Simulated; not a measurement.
# Pr3Mn6Si6, r2SCAN: a self-consistent calculation at fixed positions

Program: an electronic-structure code (development build), plane waves with its own PAW datasets. The cell is a slab in vacuum. It was generated, and needn't be a real material.

## Input

Lengths are in Å, energies in eV and positions fractional. Keys for the starting density, mixing and convergence are left out.

```yaml
crystal:
  lattice:
    - [5.95429, 0.0, 0.0]
    - [1.217003, 3.876025, 0.0]
    - [0.0, 0.0, 27.02608343]
  atoms:
    - { symbol: Pr, position: [0.136399, 0.948983, 0.36252959] }
    - { symbol: Pr, position: [0.417068, 0.789387, 0.49800527] }
    - { symbol: Pr, position: [0.661769, 0.617003, 0.63019476] }
    - { symbol: Mn, position: [0.663131, 0.621019, 0.39618178] }
    - { symbol: Mn, position: [0.005531, 0.509242, 0.52225082] }
    - { symbol: Mn, position: [0.213256, 0.344205, 0.66598754] }
    - { symbol: Mn, position: [0.581186, 0.226473, 0.32802281] }
    - { symbol: Mn, position: [0.861475, 0.99981, 0.46291233] }
    - { symbol: Mn, position: [0.097441, 0.884726, 0.60399558] }
    - { symbol: Si, position: [0.522953, 0.250742, 0.41171024] }
    - { symbol: Si, position: [0.673843, 0.108169, 0.54985584] }
    - { symbol: Si, position: [0.030809, 0.987685, 0.68548902] }
    - { symbol: Si, position: [0.797778, 0.673656, 0.31451098] }
    - { symbol: Si, position: [0.041975, 0.45711, 0.43482866] }
    - { symbol: Si, position: [0.326666, 0.382097, 0.58273287] }
kpoints:
  mp_grid: { grid: [3, 5, 1], shift: [0.0, 0.0, 0.0] }
magnetization:
  spin_polarized: false
scf:
  occupations: { method: gaussian, width: 0.1457 }
  lower_state_search: standard
hamiltonian:
  pseudopotentials: { kind: paw }
  xc: r2scan
efield:
  axis: 3
  dipole_correction: true
basis:
  ecutwfc: 500
```

## Result

- Free energy: -48093.4945 eV per cell, -3206.2330 eV per atom (its zero depends on the PAW datasets)
- Energy extrapolated to zero smearing: -48093.2482 eV per cell
- Valence electrons: 153
- k-points at the start of the run: 8
- Spin: not polarised

Electrons near each atom are the smooth valence density's integral over a sphere (radii in Å: Pr 1.40, Mn 1.40, Si 1.40). The spheres may overlap, only waves up to 11 Å⁻¹ are summed, and the values aren't ionic charges.

| Atom | Electrons |
|---|---|
| Pr 1 | 10.42 |
| Pr 2 | 10.46 |
| Pr 3 | 10.39 |
| Mn 4 | 15.11 |
| Mn 5 | 14.48 |
| Mn 6 | 14.63 |
| Mn 7 | 14.57 |
| Mn 8 | 14.73 |
| Mn 9 | 14.71 |
| Si 10 | 4.14 |
| Si 11 | 3.62 |
| Si 12 | 3.56 |
| Si 13 | 3.40 |
| Si 14 | 3.72 |
| Si 15 | 3.98 |

Long-wave Fourier components of the smooth valence density, as its integral over the cell times exp(-iG·r), in electrons:

| h k l | d, Å | Re | Im |
|---|---|---|---|
| 0 0 1 | 27.026 | -115 | -2.65 |
| 0 0 2 | 13.513 | 33.2 | 2.83 |
| 0 0 3 | 9.009 | 26.1 | -1.41 |
| 0 0 4 | 6.756 | -29.5 | 1.42 |
| 1 0 0 | 5.681 | 11.2 | 4.99 |
| 1 0 1 | 5.559 | 10.6 | 10.5 |
| 1 0 -1 | 5.559 | -34.8 | -22.0 |
| 0 0 5 | 5.405 | -2.50 | -3.87 |
| 1 0 2 | 5.237 | -13.2 | -11.1 |
| 1 0 -2 | 5.237 | 40.5 | 25.2 |
| 1 0 3 | 4.805 | 0.83 | -0.18 |
| 1 0 -3 | 4.805 | -26.6 | -13.1 |
| 0 0 6 | 4.504 | 27.9 | 6.08 |
| 1 0 4 | 4.348 | 7.56 | 7.65 |

This state isn't known to be the ground state.
